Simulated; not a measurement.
# Ge2Tl2O8, a composed functional: a self-consistent calculation at fixed positions

Program: an electronic-structure code (development build), plane waves with its own PAW datasets. The cell is a known structure type with other elements put in, at an estimated volume. It was generated, and needn't be a real material.

## Input

Lengths are in Å, energies in eV and positions fractional. Keys for the starting density, mixing and convergence are left out.

```yaml
crystal:
  lattice:
    - [2.706046, 4.017689, 0.0]
    - [2.706046, -4.017689, 0.0]
    - [0.0, 0.0, -7.093403]
  atoms:
    - { symbol: Ge, position: [0.358, 0.642, 0.75] }
    - { symbol: Ge, position: [0.642, 0.358, 0.25] }
    - { symbol: Tl, position: [0.0, 0.0, 0.0] }
    - { symbol: Tl, position: [0.0, 0.0, 0.5] }
    - { symbol: O, position: [0.706, 0.766, 0.75] }
    - { symbol: O, position: [0.294, 0.234, 0.25] }
    - { symbol: O, position: [0.766, 0.706, 0.25] }
    - { symbol: O, position: [0.234, 0.294, 0.75] }
    - { symbol: O, position: [0.246, 0.754, 0.93] }
    - { symbol: O, position: [0.754, 0.246, 0.43] }
    - { symbol: O, position: [0.754, 0.246, 0.07] }
    - { symbol: O, position: [0.246, 0.754, 0.57] }
kpoints:
  mp_grid: { grid: [4, 4, 3], shift: [0.5, 0.5, 0.5] }
magnetization:
  spin_polarized: false
scf:
  occupations: { method: cold, width: 0.1048 }
  lower_state_search: "off"
hamiltonian:
  pseudopotentials: { kind: paw }
  xc: { exchange: r2scan, correlation: pbe }
basis:
  ecutwfc: 500
```

## Result

- Free energy: -36051.7572 eV per cell, -3004.3131 eV per atom (its zero depends on the PAW datasets)
- Energy extrapolated to zero smearing: -36051.7595 eV per cell
- Valence electrons: 102
- k-points at the start of the run: 12
- Spin: not polarised

Electrons near each atom are the smooth valence density's integral over a sphere (radii in Å: Ge 1.40, Tl 1.40, O 0.95). The spheres may overlap, only waves up to 11 Å⁻¹ are summed, and the values aren't ionic charges.

| Atom | Electrons |
|---|---|
| Ge 1 | 18.12 |
| Ge 2 | 18.12 |
| Tl 3 | 11.36 |
| Tl 4 | 11.36 |
| O 5 | 5.94 |
| O 6 | 5.94 |
| O 7 | 5.94 |
| O 8 | 5.94 |
| O 9 | 5.94 |
| O 10 | 5.94 |
| O 11 | 5.94 |
| O 12 | 5.94 |

Long-wave Fourier components of the smooth valence density, as its integral over the cell times exp(-iG·r), in electrons:

| h k l | d, Å | Re | Im |
|---|---|---|---|
| 0 1 0 | 4.489 | 3.15 | 0.00 |
| 1 0 0 | 4.489 | 3.15 | 0.00 |
| 1 -1 0 | 4.018 | 11.2 | 0.00 |
| 0 1 1 | 3.793 | -25.4 | 0.00 |
| 0 1 -1 | 3.793 | 25.4 | 0.00 |
| 1 0 1 | 3.793 | 25.4 | 0.00 |
| 1 0 -1 | 3.793 | -25.4 | 0.00 |
| 0 0 2 | 3.547 | -12.1 | 0.00 |
| 1 -1 1 | 3.496 | -26.7 | 0.00 |
| 1 -1 -1 | 3.496 | 26.7 | 0.00 |
| 0 1 2 | 2.783 | 26.0 | 0.00 |
| 0 1 -2 | 2.783 | 26.0 | 0.00 |
| 1 0 2 | 2.783 | 26.0 | 0.00 |
| 1 0 -2 | 2.783 | 26.0 | 0.00 |

This state isn't known to be the ground state.
